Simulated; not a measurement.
# N2Pd4V2B4, a composed functional: a self-consistent calculation at fixed positions

Program: an electronic-structure code (development build), plane waves with its own PAW datasets. The cell is a stack of two films. It was generated, and needn't be a real material.

## Input

Lengths are in Å, energies in eV and positions fractional. Keys for the starting density, mixing and convergence are left out.

```yaml
crystal:
  lattice:
    - [2.958516, -0.026823, -0.030517]
    - [-0.035912, 3.98207, -0.01034]
    - [-0.106554, -0.026967, 10.487382]
  atoms:
    - { symbol: "N", position: [0.543734, 0.793212, 0.193039] }
    - { symbol: "N", position: [0.055243, 0.307452, 0.457995] }
    - { symbol: Pd, position: [0.552792, 0.15922, 0.318462] }
    - { symbol: Pd, position: [0.028974, 0.952265, 0.060612] }
    - { symbol: Pd, position: [0.577857, 0.466929, 0.080548] }
    - { symbol: Pd, position: [0.047969, 0.673841, 0.332783] }
    - { symbol: V, position: [0.359993, 0.934831, 0.589958] }
    - { symbol: V, position: [0.353425, 0.432383, 0.794092] }
    - { symbol: B, position: [0.867645, 0.924885, 0.731951] }
    - { symbol: B, position: [0.863923, 0.443516, 0.922695] }
    - { symbol: B, position: [0.878974, 0.425397, 0.647819] }
    - { symbol: B, position: [0.902923, 0.938699, 0.861975] }
kpoints:
  mp_grid: { grid: [6, 5, 2], shift: [0.0, 0.5, 0.5] }
magnetization:
  spin_polarized: false
scf:
  occupations: { method: fermi_dirac }
  lower_state_search: "off"
hamiltonian:
  pseudopotentials: { kind: paw }
  xc: { exchange: r2scan, correlation: pbesol }
basis:
  ecutwfc: 500
```

## Result

- Free energy: -35206.5847 eV per cell, -2933.8821 eV per atom (its zero depends on the PAW datasets)
- Energy extrapolated to zero smearing: -35206.4697 eV per cell
- Valence electrons: 120
- k-points at the start of the run: 30
- Spin: not polarised

Electrons near each atom are the smooth valence density's integral over a sphere (radii in Å: N 1.02, Pd 1.40, V 1.40, B 1.15). The spheres may overlap, only waves up to 11 Å⁻¹ are summed, and the values aren't ionic charges.

| Atom | Electrons |
|---|---|
| N 1 | 5.27 |
| N 2 | 4.78 |
| Pd 3 | 17.97 |
| Pd 4 | 17.97 |
| Pd 5 | 18.50 |
| Pd 6 | 17.97 |
| V 7 | 12.28 |
| V 8 | 12.86 |
| B 9 | 3.60 |
| B 10 | 3.39 |
| B 11 | 2.75 |
| B 12 | 3.37 |

Long-wave Fourier components of the smooth valence density, as its integral over the cell times exp(-iG·r), in electrons:

| h k l | d, Å | Re | Im |
|---|---|---|---|
| 0 0 1 | 10.486 | 7.60 | -24.1 |
| 0 0 2 | 5.243 | -4.79 | -2.03 |
| 0 1 0 | 3.982 | 0.49 | 1.86 |
| 0 1 -1 | 3.729 | -11.3 | 3.88 |
| 0 1 1 | 3.716 | -3.23 | -2.27 |
| 0 0 3 | 3.495 | 20.9 | -17.6 |
| 0 1 -2 | 3.179 | -0.02 | 10.0 |
| 0 1 2 | 3.163 | 13.9 | -8.48 |
| 1 0 0 | 2.958 | -5.02 | -5.73 |
| 1 0 -1 | 2.862 | -9.08 | 9.88 |
| 1 0 1 | 2.832 | 10.0 | 6.92 |
| 0 1 -3 | 2.634 | 13.2 | -9.68 |
| 0 0 4 | 2.621 | -11.4 | -44.0 |
| 0 1 3 | 2.620 | 4.17 | 16.7 |

This state isn't known to be the ground state.
